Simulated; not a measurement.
# Ru2N2, PBEsol +U: a self-consistent calculation at fixed positions

Program: an electronic-structure code (development build), plane waves with its own PAW datasets. The cell is a known structure type with other elements put in, at an estimated volume. It was generated, and needn't be a real material.

## Input

Lengths are in Å, energies in eV and positions fractional. Keys for the starting density, mixing and convergence are left out.

```yaml
crystal:
  lattice:
    - [4.27197961, 2.13598981, 2.13598981]
    - [2.13598981, 4.27197961, 2.13598981]
    - [2.13598981, 2.13598981, 4.27197961]
  atoms:
    - { symbol: Ru, position: [0.0, 0.0, 0.0], spin: 5.0 }
    - { symbol: Ru, position: [0.5, 0.5, 0.5], spin: 5.0 }
    - { symbol: "N", position: [0.25, 0.25, 0.25] }
    - { symbol: "N", position: [0.75, 0.75, 0.75] }
kpoints:
  mp_grid: { grid: [7, 7, 7], shift: [0.5, 0.5, 0.5] }
magnetization:
  spin_polarized: true
scf:
  occupations: { method: fermi_dirac, width: 0.043 }
hamiltonian:
  pseudopotentials: { kind: paw }
  xc: pbesol
  hubbard:
    projectors: all-electron-ortho-atomic
    sites: [{ species: Ru, l: d, u_eff: 3.77 }]
basis:
  ecutwfc: 420
```

## Result

- Free energy: -12380.4656 eV per cell, -3095.1164 eV per atom (its zero depends on the PAW datasets)
- Energy extrapolated to zero smearing: -12380.4610 eV per cell
- Valence electrons: 42
- k-points at the start of the run: 172 (the crystal's symmetry wasn't imposed)
- Spin: collinear
- Total spin moment of the cell: about 2.3 μB

Electrons near each atom are the smooth valence density's integral over a sphere (radii in Å: Ru 1.40, N 1.02). The spheres may overlap, only waves up to 11 Å⁻¹ are summed, and the values aren't ionic charges. The spin moments are the program's own, from other spheres that don't overlap.

| Atom | Electrons | Spin moment, μB |
|---|---|---|
| Ru 1 | 15.53 | 0.74 |
| Ru 2 | 15.50 | 0.81 |
| N 3 | 4.97 | 0.15 |
| N 4 | 4.97 | 0.15 |

Long-wave Fourier components of the smooth valence density, as its integral over the cell times exp(-iG·r), in electrons:

| h k l | d, Å | Re | Im |
|---|---|---|---|
| 0 1 0 | 2.576 | 0.06 | 0.00 |
| 0 0 1 | 2.576 | 0.06 | 0.00 |
| 1 0 0 | 2.576 | 0.10 | 0.00 |
| 2 2 2 | 2.466 | 10.2 | 0.00 |
| 1 1 0 | 2.466 | 10.2 | 0.00 |
| 0 1 1 | 2.466 | 10.1 | 0.00 |
| 1 0 1 | 2.466 | 10.2 | 0.00 |
| 1 2 1 | 2.136 | 17.3 | 0.00 |
| 2 1 1 | 2.136 | 17.4 | 0.00 |
| 1 1 2 | 2.136 | 17.3 | 0.00 |
| 1 2 2 | 1.960 | -0.11 | 0.00 |
| 2 1 2 | 1.960 | -0.06 | 0.00 |
| 2 2 1 | 1.960 | -0.06 | 0.00 |
| 3 3 3 | 1.644 | -0.07 | 0.00 |

This state isn't known to be the ground state.
